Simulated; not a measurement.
# K2Zn2As2, PBE: a self-consistent calculation at fixed positions

Program: an electronic-structure code (development build), plane waves with its own PAW datasets. The cell is a slab in vacuum. It was generated, and needn't be a real material.

## Input

Lengths are in Å, energies in eV and positions fractional. Keys for the starting density, mixing and convergence are left out.

```yaml
crystal:
  lattice:
    - [10.962792, 0.0, 0.0]
    - [0.831404, -4.188235, 0.0]
    - [0.0, 0.0, 12.858305]
  atoms:
    - { symbol: K, position: [0.887907, 0.602455, 0.255563] }
    - { symbol: K, position: [0.476966, 0.767763, 0.11744] }
    - { symbol: Zn, position: [0.779517, 0.609655, 0.015729] }
    - { symbol: Zn, position: [0.138536, 0.904115, 0.248597] }
    - { symbol: As, position: [0.170922, 0.441799, 0.130387] }
    - { symbol: As, position: [0.702787, 0.092308, 0.123651] }
kpoints:
  mp_grid: { grid: [2, 4, 1], shift: [0.5, 0.5, 0.0] }
magnetization:
  spin_polarized: false
scf:
  occupations: { method: fermi_dirac }
  lower_state_search: "off"
hamiltonian:
  pseudopotentials: { kind: paw }
  xc: pbe
basis:
  ecutwfc: 420
```

## Result

- Free energy: -19424.5943 eV per cell, -3237.4324 eV per atom (its zero depends on the PAW datasets)
- Energy extrapolated to zero smearing: -19424.5701 eV per cell
- Valence electrons: 72
- k-points at the start of the run: 4
- Spin: not polarised

Electrons near each atom are the smooth valence density's integral over a sphere (radii in Å: K 1.40, Zn 1.40, As 1.40). The spheres may overlap, only waves up to 11 Å⁻¹ are summed, and the values aren't ionic charges.

| Atom | Electrons |
|---|---|
| K 1 | 7.85 |
| K 2 | 7.82 |
| Zn 3 | 10.92 |
| Zn 4 | 11.00 |
| As 5 | 13.77 |
| As 6 | 13.91 |

Long-wave Fourier components of the smooth valence density, as its integral over the cell times exp(-iG·r), in electrons:

| h k l | d, Å | Re | Im |
|---|---|---|---|
| 0 0 1 | 12.858 | 38.5 | -48.3 |
| 1 0 0 | 10.753 | 10.4 | 7.78 |
| 1 0 1 | 8.249 | -4.94 | 0.89 |
| 1 0 -1 | 8.249 | 0.54 | 21.5 |
| 0 0 2 | 6.429 | -7.88 | -37.0 |
| 1 0 2 | 5.518 | -9.85 | 19.0 |
| 1 0 -2 | 5.518 | -13.4 | 10.0 |
| 2 0 0 | 5.377 | -21.7 | -16.0 |
| 2 0 1 | 4.960 | -31.5 | 2.08 |
| 2 0 -1 | 4.960 | -2.50 | -17.5 |
| 0 0 3 | 4.286 | -12.1 | -8.30 |
| 0 1 0 | 4.188 | -4.94 | 10.7 |
| 1 1 0 | 4.188 | -9.97 | 4.14 |
| 2 0 2 | 4.124 | -21.9 | 19.7 |

This state isn't known to be the ground state.
